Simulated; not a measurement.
# Pt2Tl4, a composed functional: a self-consistent calculation at fixed positions

Program: an electronic-structure code (development build), plane waves with its own PAW datasets. The cell matches entry 1524516 of the Crystallography Open Database, at 1.021 times its volume per atom.

## Input

Lengths are in Å, energies in eV and positions fractional. Keys for the starting density, mixing and convergence are left out.

```yaml
crystal:
  lattice:
    - [0.0, 0.0, 5.604456]
    - [3.435184, -3.435184, 2.802228]
    - [3.435184, 3.435184, -2.802228]
  atoms:
    - { symbol: Pt, position: [0.25, 0.0, 0.0] }
    - { symbol: Pt, position: [0.75, 0.0, 0.0] }
    - { symbol: Tl, position: [0.6608, 0.5, 0.8216] }
    - { symbol: Tl, position: [0.1608, 0.1784, 0.5] }
    - { symbol: Tl, position: [0.3392, 0.5, 0.1784] }
    - { symbol: Tl, position: [0.8392, 0.8216, 0.5] }
kpoints:
  mp_grid: { grid: [4, 4, 4], shift: [0.0, 0.5, 0.5] }
magnetization:
  spin_polarized: false
scf:
  occupations: { method: fermi_dirac }
  lower_state_search: "off"
hamiltonian:
  pseudopotentials: { kind: paw }
  xc:
    exchange: { pbe: { weight: 1.0, kappa: 1.04, mu: 0.1802 } }
    correlation: { pbe: { weight: 1.0, beta: 0.0743 } }
basis:
  ecutwfc: 420
```

## Result

- Free energy: -70432.4488 eV per cell, -11738.7415 eV per atom (its zero depends on the PAW datasets)
- Energy extrapolated to zero smearing: -70432.4211 eV per cell
- Valence electrons: 88
- k-points at the start of the run: 11
- Spin: not polarised

Electrons near each atom are the smooth valence density's integral over a sphere (radii in Å: Pt 1.40, Tl 1.40). The spheres may overlap, only waves up to 11 Å⁻¹ are summed, and the values aren't ionic charges.

| Atom | Electrons |
|---|---|
| Pt 1 | 16.95 |
| Pt 2 | 16.95 |
| Tl 3 | 11.31 |
| Tl 4 | 11.31 |
| Tl 5 | 11.31 |
| Tl 6 | 11.31 |

Long-wave Fourier components of the smooth valence density, as its integral over the cell times exp(-iG·r), in electrons:

| h k l | d, Å | Re | Im |
|---|---|---|---|
| 0 1 0 | 4.858 | 18.2 | 0.00 |
| 0 0 1 | 4.858 | 18.2 | 0.00 |
| 0 1 1 | 3.435 | 10.7 | 0.00 |
| 0 1 -1 | 3.435 | 10.7 | 0.00 |
| 2 1 -1 | 2.802 | 5.18 | 0.00 |
| 1 0 1 | 2.694 | -18.6 | 0.00 |
| 1 0 -2 | 2.694 | 18.6 | 0.00 |
| 1 1 1 | 2.694 | 18.6 | 0.00 |
| 1 1 -2 | 2.694 | -18.6 | 0.00 |
| 1 2 0 | 2.694 | -18.6 | 0.00 |
| 1 2 -1 | 2.694 | 18.6 | 0.00 |
| 1 -1 0 | 2.694 | 18.6 | 0.00 |
| 1 -1 -1 | 2.694 | -18.6 | 0.00 |
| 0 2 0 | 2.429 | 20.9 | 0.00 |

This state isn't known to be the ground state.
